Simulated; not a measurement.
# Ni4In6, PBE: a self-consistent calculation at fixed positions

Program: an electronic-structure code (development build), plane waves with its own PAW datasets. The cell is strained, with displaced atoms. It was generated, and needn't be a real material.

## Input

Lengths are in Å, energies in eV and positions fractional. Keys for the starting density, mixing and convergence are left out.

```yaml
crystal:
  lattice:
    - [2.123944, 3.891989, -5.256847]
    - [-2.269479, 3.92366, -0.038277]
    - [2.269767, 3.871472, 5.3034]
  atoms:
    - { symbol: Ni, position: [0.099582, 0.360083, 0.235067] }
    - { symbol: Ni, position: [0.608738, 0.297971, 0.738996] }
    - { symbol: Ni, position: [0.423834, 0.633153, 0.289355] }
    - { symbol: Ni, position: [0.917034, 0.61954, 0.755384] }
    - { symbol: In, position: [0.342636, 0.320709, 0.965951] }
    - { symbol: In, position: [0.823755, 0.327154, 0.49952] }
    - { symbol: In, position: [0.138734, 0.66633, 0.516605] }
    - { symbol: In, position: [0.636015, 0.68922, 0.003397] }
    - { symbol: In, position: [0.021092, 0.017123, 0.986869] }
    - { symbol: In, position: [0.500708, 0.006027, 0.515412] }
kpoints:
  mp_grid: { grid: [3, 5, 3], shift: [0.5, 0.0, 0.0] }
magnetization:
  spin_polarized: false
scf:
  occupations: { method: fermi_dirac }
  lower_state_search: "off"
hamiltonian:
  pseudopotentials: { kind: paw }
  xc: pbe
basis:
  ecutwfc: 420
```

## Result

- Free energy: -56946.5746 eV per cell, -5694.6575 eV per atom (its zero depends on the PAW datasets)
- Energy extrapolated to zero smearing: -56946.5101 eV per cell
- Valence electrons: 150
- k-points at the start of the run: 23
- Spin: not polarised

Electrons near each atom are the smooth valence density's integral over a sphere (radii in Å: Ni 1.38, In 1.40). The spheres may overlap, only waves up to 11 Å⁻¹ are summed, and the values aren't ionic charges.

| Atom | Electrons |
|---|---|
| Ni 1 | 17.47 |
| Ni 2 | 17.76 |
| Ni 3 | 17.62 |
| Ni 4 | 17.76 |
| In 5 | 11.60 |
| In 6 | 11.65 |
| In 7 | 11.59 |
| In 8 | 11.52 |
| In 9 | 11.56 |
| In 10 | 11.63 |

Long-wave Fourier components of the smooth valence density, as the integral over the cell of the density times exp(-iG·r), in electrons:

| h k l | d, Å | Re | Im |
|---|---|---|---|
| 0 0 1 | 6.281 | -3.32 | 5.80 |
| 1 0 0 | 6.151 | -1.14 | 0.52 |
| 1 0 -1 | 5.279 | 35.2 | -4.86 |
| 1 1 0 | 4.191 | -3.43 | 1.84 |
| 0 1 1 | 4.139 | 7.88 | 1.85 |
| 0 1 0 | 3.907 | -33.4 | -5.87 |
| 1 1 1 | 3.902 | -28.9 | -5.78 |
| 1 0 1 | 3.845 | -27.0 | -0.77 |
| 1 0 -2 | 3.227 | -6.47 | 3.66 |
| 1 1 -1 | 3.180 | 16.4 | -1.26 |
| 2 0 -1 | 3.174 | 1.40 | -2.36 |
| 2 1 0 | 3.143 | -8.35 | 3.09 |
| 0 0 2 | 3.141 | -7.76 | 4.15 |
| 0 1 2 | 3.133 | 28.5 | 0.94 |

This state isn't known to be the ground state. Spin polarisation was switched off, and a magnetic state may lie much lower.
